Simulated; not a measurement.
# Ta4O10, a composed functional: a self-consistent calculation at fixed positions

Program: an electronic-structure code (development build), plane waves with its own PAW datasets. The cell is strained, with displaced atoms. It was generated, and needn't be a real material.

## Input

Lengths are in Å, energies in eV and positions fractional. Keys for the starting density, mixing and convergence are left out.

```yaml
crystal:
  lattice:
    - [6.53469796, 2.52365873, -0.00044888]
    - [6.51227353, -2.46458977, 0.02016]
    - [1.38156528, 0.029039, -5.51894526]
  atoms:
    - { symbol: Ta, position: [0.3831957, 0.89649715, 0.73179673] }
    - { symbol: Ta, position: [0.08094332, 0.62815376, 0.77567613] }
    - { symbol: Ta, position: [0.59918957, 0.12764139, 0.25738768] }
    - { symbol: Ta, position: [0.89282935, 0.37830415, 0.25441215] }
    - { symbol: O, position: [0.11090823, 0.88830771, 0.75801947] }
    - { symbol: O, position: [0.89414409, 0.10104648, 0.24999947] }
    - { symbol: O, position: [0.45600459, 0.31426252, 0.00186139] }
    - { symbol: O, position: [0.64575665, 0.56955804, 0.48738907] }
    - { symbol: O, position: [0.55219731, 0.6742556, 0.99529884] }
    - { symbol: O, position: [0.32574089, 0.44959037, 0.51543477] }
    - { symbol: O, position: [0.73035169, 0.86259297, 0.6577609] }
    - { symbol: O, position: [0.11352665, 0.26908797, 0.86054031] }
    - { symbol: O, position: [0.25772877, 0.15160813, 0.34872943] }
    - { symbol: O, position: [0.8741152, 0.72780064, 0.13894668] }
kpoints:
  mp_grid: { grid: [4, 4, 3], shift: [0.0, 0.5, 0.0] }
magnetization:
  spin_polarized: false
scf:
  occupations: { method: fermi_dirac }
  lower_state_search: "off"
hamiltonian:
  pseudopotentials: { kind: paw }
  xc: { exchange: slater, correlation: pbe }
basis:
  ecutwfc: 420
```

## Result

- Free energy: -43876.0146 eV per cell, -3134.0010 eV per atom (its zero depends on the PAW datasets)
- Energy extrapolated to zero smearing: -43876.0146 eV per cell
- Valence electrons: 112
- k-points at the start of the run: 24
- Spin: not polarised

Electrons near each atom are the smooth valence density's integral over a sphere (radii in Å: Ta 1.40, O 0.95). The spheres may overlap, only waves up to 11 Å⁻¹ are summed, and the values aren't ionic charges.

| Atom | Electrons |
|---|---|
| Ta 1 | 12.06 |
| Ta 2 | 12.07 |
| Ta 3 | 12.32 |
| Ta 4 | 12.31 |
| O 5 | 5.71 |
| O 6 | 5.72 |
| O 7 | 5.89 |
| O 8 | 5.87 |
| O 9 | 5.73 |
| O 10 | 5.74 |
| O 11 | 5.71 |
| O 12 | 5.66 |
| O 13 | 5.70 |
| O 14 | 5.65 |

Long-wave Fourier components of the smooth valence density, as its integral over the cell times exp(-iG·r), in electrons:

| h k l | d, Å | Re | Im |
|---|---|---|---|
| 1 1 0 | 6.330 | -10.8 | -0.27 |
| 0 0 1 | 5.521 | 0.94 | 0.17 |
| 1 1 1 | 4.770 | -0.57 | 0.72 |
| 1 0 0 | 4.652 | 0.25 | 0.34 |
| 0 1 0 | 4.630 | -0.20 | -0.33 |
| 1 0 1 | 3.739 | 25.4 | 1.51 |
| 1 1 -1 | 3.738 | -0.57 | 2.75 |
| 0 1 1 | 3.697 | -26.8 | 1.65 |
| 0 1 -1 | 3.415 | 24.1 | -0.55 |
| 1 0 -1 | 3.400 | -18.2 | -0.28 |
| 2 1 0 | 3.233 | 0.22 | 0.39 |
| 1 2 0 | 3.211 | 2.78 | -0.17 |
| 2 2 0 | 3.165 | -27.9 | -1.28 |
| 2 2 1 | 3.086 | -0.11 | -0.42 |

This state isn't known to be the ground state.
